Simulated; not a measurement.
# O4I2Bi2Ba2, r2SCAN: a self-consistent calculation at fixed positions

Program: an electronic-structure code (development build), plane waves with its own PAW datasets. The cell is strained, with displaced atoms. It was generated, and needn't be a real material.

## Input

Lengths are in Å, energies in eV and positions fractional. Keys for the starting density, mixing and convergence are left out.

```yaml
crystal:
  lattice:
    - [6.210897, -0.054398, -0.117245]
    - [3.168498, -7.130657, -0.048082]
    - [0.112826, 0.008751, -6.086695]
  atoms:
    - { symbol: O, position: [0.24388, 0.018175, 0.998469] }
    - { symbol: O, position: [0.772787, 0.99198, 0.504652] }
    - { symbol: O, position: [0.776426, 0.9732, 0.995985] }
    - { symbol: O, position: [0.235649, 0.992696, 0.485485] }
    - { symbol: I, position: [0.734363, 0.478847, 0.725391] }
    - { symbol: I, position: [0.289045, 0.498677, 0.245783] }
    - { symbol: Bi, position: [0.053944, 0.85717, 0.760286] }
    - { symbol: Bi, position: [0.930089, 0.152104, 0.249523] }
    - { symbol: Ba, position: [0.4137, 0.187871, 0.724818] }
    - { symbol: Ba, position: [0.588505, 0.806727, 0.241863] }
kpoints:
  mp_grid: { grid: [3, 3, 3], shift: [0.0, 0.5, 0.5] }
magnetization:
  spin_polarized: false
scf:
  occupations: { method: fermi_dirac }
  lower_state_search: "off"
hamiltonian:
  pseudopotentials: { kind: paw }
  xc: r2scan
basis:
  ecutwfc: 500
```

## Result

- Free energy: -54089.9065 eV per cell, -5408.9907 eV per atom (its zero depends on the PAW datasets)
- Energy extrapolated to zero smearing: -54089.9065 eV per cell
- Valence electrons: 108
- k-points at the start of the run: 14
- Spin: not polarised

Electrons near each atom are the smooth valence density's integral over a sphere (radii in Å: O 0.95, I 1.40, Bi 1.40, Ba 1.40). The spheres may overlap, only waves up to 11 Å⁻¹ are summed, and the values aren't ionic charges.

| Atom | Electrons |
|---|---|
| O 1 | 5.60 |
| O 2 | 5.63 |
| O 3 | 5.66 |
| O 4 | 5.61 |
| I 5 | 15.13 |
| I 6 | 15.13 |
| Bi 7 | 12.64 |
| Bi 8 | 12.51 |
| Ba 9 | 7.39 |
| Ba 10 | 7.40 |

Long-wave Fourier components of the smooth valence density, as the integral over the cell of the density times exp(-iG·r), in electrons:

| h k l | d, Å | Re | Im |
|---|---|---|---|
| 0 1 0 | 7.103 | 13.9 | -1.63 |
| 0 0 1 | 6.083 | -1.84 | -0.43 |
| 1 1 0 | 5.725 | 17.0 | 0.32 |
| 1 0 0 | 5.651 | 7.61 | 1.36 |
| 0 1 -1 | 4.628 | 6.34 | 0.92 |
| 0 1 1 | 4.613 | -2.71 | 2.47 |
| 1 1 1 | 4.240 | 6.06 | 1.46 |
| 1 0 1 | 4.215 | -11.2 | 0.30 |
| 1 1 -1 | 4.102 | -7.98 | 2.24 |
| 1 0 -1 | 4.069 | 13.2 | -4.19 |
| 1 2 0 | 3.797 | -3.16 | -0.32 |
| 1 -1 0 | 3.733 | 12.5 | -0.42 |
| 0 2 0 | 3.551 | 30.4 | 4.81 |
| 1 2 1 | 3.251 | -48.0 | -3.76 |

This state isn't known to be the ground state.
